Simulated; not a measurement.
# Rh4Th2, PBE: a self-consistent calculation at fixed positions

Program: an electronic-structure code (development build), plane waves with its own PAW datasets. The cell is disordered. It was generated, and needn't be a real material.

## Input

Lengths are in Å, energies in eV and positions fractional. Keys for the starting density, mixing and convergence are left out.

```yaml
crystal:
  lattice:
    - [4.810462, 0.05037, 0.063026]
    - [0.063412, 4.794974, -0.129961]
    - [-0.229764, -0.337849, 5.517935]
  atoms:
    - { symbol: Rh, position: [0.259466, 0.251248, 0.20958] }
    - { symbol: Rh, position: [0.882797, 0.90537, 0.430604] }
    - { symbol: Rh, position: [0.739931, 0.402026, 0.365751] }
    - { symbol: Rh, position: [0.424955, 0.746521, 0.165426] }
    - { symbol: Th, position: [0.385344, 0.083865, 0.691642] }
    - { symbol: Th, position: [0.879251, 0.509709, 0.877874] }
kpoints:
  mp_grid: { grid: [4, 4, 3], shift: [0.0, 0.5, 0.5] }
magnetization:
  spin_polarized: false
scf:
  occupations: { method: fermi_dirac }
  lower_state_search: "off"
hamiltonian:
  pseudopotentials: { kind: paw }
  xc: pbe
basis:
  ecutwfc: 420
```

## Result

- Free energy: -52080.5086 eV per cell, -8680.0848 eV per atom (its zero depends on the PAW datasets)
- Energy extrapolated to zero smearing: -52080.4104 eV per cell
- Valence electrons: 92
- k-points at the start of the run: 24
- Spin: not polarised

Electrons near each atom are the smooth valence density's integral over a sphere (radii in Å: Rh 1.40, Th 1.40). The spheres may overlap, only waves up to 11 Å⁻¹ are summed, and the values aren't ionic charges.

| Atom | Electrons |
|---|---|
| Rh 1 | 16.45 |
| Rh 2 | 16.36 |
| Rh 3 | 16.54 |
| Rh 4 | 16.40 |
| Th 5 | 8.68 |
| Th 6 | 8.67 |

Long-wave Fourier components of the smooth valence density, as its integral over the cell times exp(-iG·r), in electrons:

| h k l | d, Å | Re | Im |
|---|---|---|---|
| 0 0 1 | 5.509 | -8.97 | -30.6 |
| 1 0 0 | 4.808 | -4.01 | 3.27 |
| 0 1 0 | 4.777 | -1.20 | -3.50 |
| 0 1 -1 | 3.777 | -7.24 | -1.35 |
| 1 0 -1 | 3.672 | -5.97 | -23.7 |
| 1 0 1 | 3.575 | -12.6 | -11.8 |
| 0 1 1 | 3.462 | -9.25 | 6.72 |
| 1 1 0 | 3.425 | -4.45 | -11.4 |
| 1 -1 0 | 3.354 | 7.34 | -6.23 |
| 1 1 -1 | 3.022 | -0.85 | -4.49 |
| 1 -1 1 | 2.921 | -0.14 | -0.54 |
| 1 -1 -1 | 2.812 | -12.6 | 17.1 |
| 1 1 1 | 2.807 | -13.9 | -14.2 |
| 0 0 2 | 2.755 | -10.1 | 4.75 |

This state isn't known to be the ground state.
